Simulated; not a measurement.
# H8Rh2Mg4, a composed functional: a self-consistent calculation at fixed positions

Program: an electronic-structure code (development build), plane waves with its own PAW datasets. The cell is a slab in vacuum. It was generated, and needn't be a real material.

## Input

Lengths are in Å, energies in eV and positions fractional. Keys for the starting density, mixing and convergence are left out.

```yaml
crystal:
  lattice:
    - [4.67329, 0.0, 0.0]
    - [0.107633, -5.286837, 0.0]
    - [0.0, 0.0, 16.182825]
  atoms:
    - { symbol: H, position: [0.533033, 0.747433, 0.077672] }
    - { symbol: H, position: [0.014702, 0.392694, 0.249377] }
    - { symbol: H, position: [0.479258, 0.446355, 0.248507] }
    - { symbol: H, position: [0.983723, 0.782115, 0.065395] }
    - { symbol: Rh, position: [0.767561, 0.919155, 0.118215] }
    - { symbol: Rh, position: [0.240617, 0.226372, 0.200802] }
    - { symbol: H, position: [0.766481, 0.165319, 0.04457] }
    - { symbol: H, position: [0.234066, 0.03796, 0.26268] }
    - { symbol: H, position: [0.239896, 0.42425, 0.115498] }
    - { symbol: H, position: [0.76137, 0.757964, 0.194918] }
    - { symbol: Mg, position: [0.761919, 0.46898, 0.125382] }
    - { symbol: Mg, position: [0.253131, 0.739236, 0.172571] }
    - { symbol: Mg, position: [0.25827, 0.081231, 0.046245] }
    - { symbol: Mg, position: [0.734557, 0.095508, 0.274521] }
kpoints:
  mp_grid: { grid: [4, 4, 1], shift: [0.5, 0.0, 0.0] }
magnetization:
  spin_polarized: false
scf:
  occupations: { method: fermi_dirac }
  lower_state_search: "off"
hamiltonian:
  pseudopotentials: { kind: paw }
  xc:
    exchange: { pbe: { weight: 1.0, kappa: 1.056, mu: 0.1624 } }
    correlation: lyp
basis:
  ecutwfc: 420
```

## Result

- Free energy: -20514.8104 eV per cell, -1465.3436 eV per atom (its zero depends on the PAW datasets)
- Energy extrapolated to zero smearing: -20514.7365 eV per cell
- Valence electrons: 82
- k-points at the start of the run: 8
- Spin: not polarised

Electrons near each atom are the smooth valence density's integral over a sphere (radii in Å: H 0.66, Rh 1.40, Mg 1.40). The spheres may overlap, only waves up to 11 Å⁻¹ are summed, and the values aren't ionic charges.

| Atom | Electrons |
|---|---|
| H 1 | 0.77 |
| H 2 | 0.73 |
| H 3 | 0.64 |
| H 4 | 0.80 |
| Rh 5 | 17.13 |
| Rh 6 | 16.98 |
| H 7 | 0.67 |
| H 8 | 0.87 |
| H 9 | 0.72 |
| H 10 | 0.81 |
| Mg 11 | 9.27 |
| Mg 12 | 9.31 |
| Mg 13 | 8.99 |
| Mg 14 | 8.93 |

Long-wave Fourier components of the smooth valence density, as its integral over the cell times exp(-iG·r), in electrons:

| h k l | d, Å | Re | Im |
|---|---|---|---|
| 0 0 1 | 16.183 | 40.5 | -61.0 |
| 0 0 2 | 8.091 | -19.5 | -47.9 |
| 0 0 3 | 5.394 | -26.3 | -6.83 |
| 0 1 0 | 5.287 | 19.6 | -8.99 |
| 0 1 1 | 5.026 | 1.35 | -10.9 |
| 0 1 -1 | 5.026 | 18.1 | 13.4 |
| 1 0 0 | 4.672 | 1.90 | -0.09 |
| 1 0 1 | 4.489 | 1.49 | -1.72 |
| 1 0 -1 | 4.489 | 1.76 | 0.94 |
| 0 1 2 | 4.426 | 4.45 | 2.81 |
| 0 1 -2 | 4.426 | -4.03 | 15.0 |
| 1 0 2 | 4.046 | 0.53 | 0.79 |
| 1 0 -2 | 4.046 | -0.45 | 5.64 |
| 0 0 4 | 4.046 | -8.17 | 3.90 |

This state isn't known to be the ground state.
